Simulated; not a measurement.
# Ir6Ti2Ga6, a composed functional: a self-consistent calculation at fixed positions

Program: an electronic-structure code (development build), plane waves with its own PAW datasets. The cell is a stack of two films. It was generated, and needn't be a real material.

## Input

Lengths are in Å, energies in eV and positions fractional. Keys for the starting density, mixing and convergence are left out.

```yaml
crystal:
  lattice:
    - [3.289452, 0.006311, 0.000495]
    - [-0.007856, -4.097789, 0.000288]
    - [0.002497, -0.001167, 16.578446]
  atoms:
    - { symbol: Ir, position: [0.82993, 0.097941, 0.044461] }
    - { symbol: Ir, position: [0.346792, 0.108063, 0.172221] }
    - { symbol: Ir, position: [0.855142, 0.100143, 0.296662] }
    - { symbol: Ir, position: [0.347624, 0.581215, 0.082771] }
    - { symbol: Ir, position: [0.83668, 0.621954, 0.215214] }
    - { symbol: Ir, position: [0.331098, 0.570531, 0.343013] }
    - { symbol: Ti, position: [0.133085, 0.756664, 0.485896] }
    - { symbol: Ti, position: [0.61197, 0.261417, 0.759584] }
    - { symbol: Ga, position: [0.627848, 0.236982, 0.482135] }
    - { symbol: Ga, position: [0.123517, 0.75075, 0.769678] }
    - { symbol: Ga, position: [0.641679, 0.771264, 0.632755] }
    - { symbol: Ga, position: [0.086817, 0.252531, 0.916511] }
    - { symbol: Ga, position: [0.114192, 0.238128, 0.623995] }
    - { symbol: Ga, position: [0.621423, 0.744898, 0.917145] }
kpoints:
  mp_grid: { grid: [6, 5, 1], shift: [0.0, 0.5, 0.0] }
magnetization:
  spin_polarized: false
scf:
  occupations: { method: gaussian, width: 0.0828 }
  lower_state_search: "off"
hamiltonian:
  pseudopotentials: { kind: paw }
  xc:
    exchange: { pbe: { weight: 1.0, kappa: 0.783, mu: 0.1217 } }
    correlation: lda
basis:
  ecutwfc: 420
```

## Result

- Free energy: -98830.1443 eV per cell, -7059.2960 eV per atom (its zero depends on the PAW datasets)
- Energy extrapolated to zero smearing: -98830.1234 eV per cell
- Valence electrons: 204
- k-points at the start of the run: 16
- Spin: not polarised

Electrons near each atom are the smooth valence density's integral over a sphere (radii in Å: Ir 1.40, Ti 1.40, Ga 1.40). The spheres may overlap, only waves up to 11 Å⁻¹ are summed, and the values aren't ionic charges.

| Atom | Electrons |
|---|---|
| Ir 1 | 16.15 |
| Ir 2 | 16.32 |
| Ir 3 | 16.25 |
| Ir 4 | 16.16 |
| Ir 5 | 16.33 |
| Ir 6 | 16.00 |
| Ti 7 | 10.97 |
| Ti 8 | 10.94 |
| Ga 9 | 12.18 |
| Ga 10 | 12.23 |
| Ga 11 | 12.22 |
| Ga 12 | 12.33 |
| Ga 13 | 12.22 |
| Ga 14 | 12.13 |

Long-wave Fourier components of the smooth valence density, as its integral over the cell times exp(-iG·r), in electrons:

| h k l | d, Å | Re | Im |
|---|---|---|---|
| 0 0 1 | 16.578 | 10.2 | -20.5 |
| 0 0 2 | 8.289 | -9.76 | -12.7 |
| 0 0 3 | 5.526 | 2.65 | 5.15 |
| 0 0 4 | 4.145 | 3.63 | -1.23 |
| 0 1 0 | 4.098 | 1.15 | -2.36 |
| 0 1 1 | 3.978 | 0.91 | 1.56 |
| 0 1 -1 | 3.978 | 5.21 | -4.70 |
| 0 1 2 | 3.674 | 0.18 | -13.3 |
| 0 1 -2 | 3.673 | 6.01 | 0.93 |
| 0 0 5 | 3.316 | -15.9 | -1.73 |
| 0 1 3 | 3.292 | 1.53 | 4.07 |
| 0 1 -3 | 3.291 | -1.76 | -7.84 |
| 1 0 0 | 3.289 | 1.69 | 2.33 |
| 1 0 1 | 3.227 | 0.56 | 3.48 |

This state isn't known to be the ground state.
